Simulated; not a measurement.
# P, PBE: a self-consistent calculation at fixed positions

Program: an electronic-structure code (development build), plane waves with its own PAW datasets. The cell is a known structure type with other elements put in, at an estimated volume. It was generated, and needn't be a real material.

## Input

Lengths are in Å, energies in eV and positions fractional. Keys for the starting density, mixing and convergence are left out.

```yaml
crystal:
  lattice:
    - [-1.750952, 1.750952, 1.444479]
    - [1.750952, -1.750952, 1.444479]
    - [1.750952, 1.750952, -1.444479]
  atoms:
    - { symbol: P, position: [0.0, 0.0, 0.0] }
kpoints:
  mp_grid: { grid: [8, 8, 7], shift: [0.5, 0.5, 0.5] }
magnetization:
  spin_polarized: false
scf:
  occupations: { method: gaussian, width: 0.0702 }
  lower_state_search: "off"
hamiltonian:
  pseudopotentials: { kind: paw }
  xc: pbe
basis:
  ecutwfc: 420
```

## Result

- Free energy: -754.8193 eV per cell, -754.8193 eV per atom (its zero depends on the PAW datasets)
- Energy extrapolated to zero smearing: -754.8187 eV per cell
- Valence electrons: 5
- k-points at the start of the run: 128
- Spin: not polarised

Electrons near each atom are the smooth valence density's integral over a sphere (radii in Å: P 1.39). The spheres may overlap, only waves up to 11 Å⁻¹ are summed, and the values aren't ionic charges.

| Atom | Electrons |
|---|---|
| P 1 | 4.06 |

Long-wave Fourier components of the smooth valence density, as its integral over the cell times exp(-iG·r), in electrons:

| h k l | d, Å | Re | Im |
|---|---|---|---|
| 0 0 1 | 2.476 | 0.94 | 0.00 |
| 1 -1 0 | 2.476 | 0.94 | 0.00 |
| 0 1 0 | 2.228 | 0.59 | 0.00 |
| 0 1 -1 | 2.228 | 0.60 | 0.00 |
| 1 0 0 | 2.228 | 0.59 | 0.00 |
| 1 0 -1 | 2.228 | 0.60 | 0.00 |
| 1 1 -1 | 1.444 | -0.17 | 0.00 |
| 2 -1 -1 | 1.377 | -0.17 | 0.00 |
| 0 1 1 | 1.377 | -0.18 | 0.00 |
| 0 1 -2 | 1.377 | -0.17 | 0.00 |
| 1 0 1 | 1.377 | -0.18 | 0.00 |
| 1 0 -2 | 1.377 | -0.17 | 0.00 |
| 1 -2 0 | 1.377 | -0.17 | 0.00 |
| 1 -2 1 | 1.377 | -0.17 | 0.00 |

This state isn't known to be the ground state.
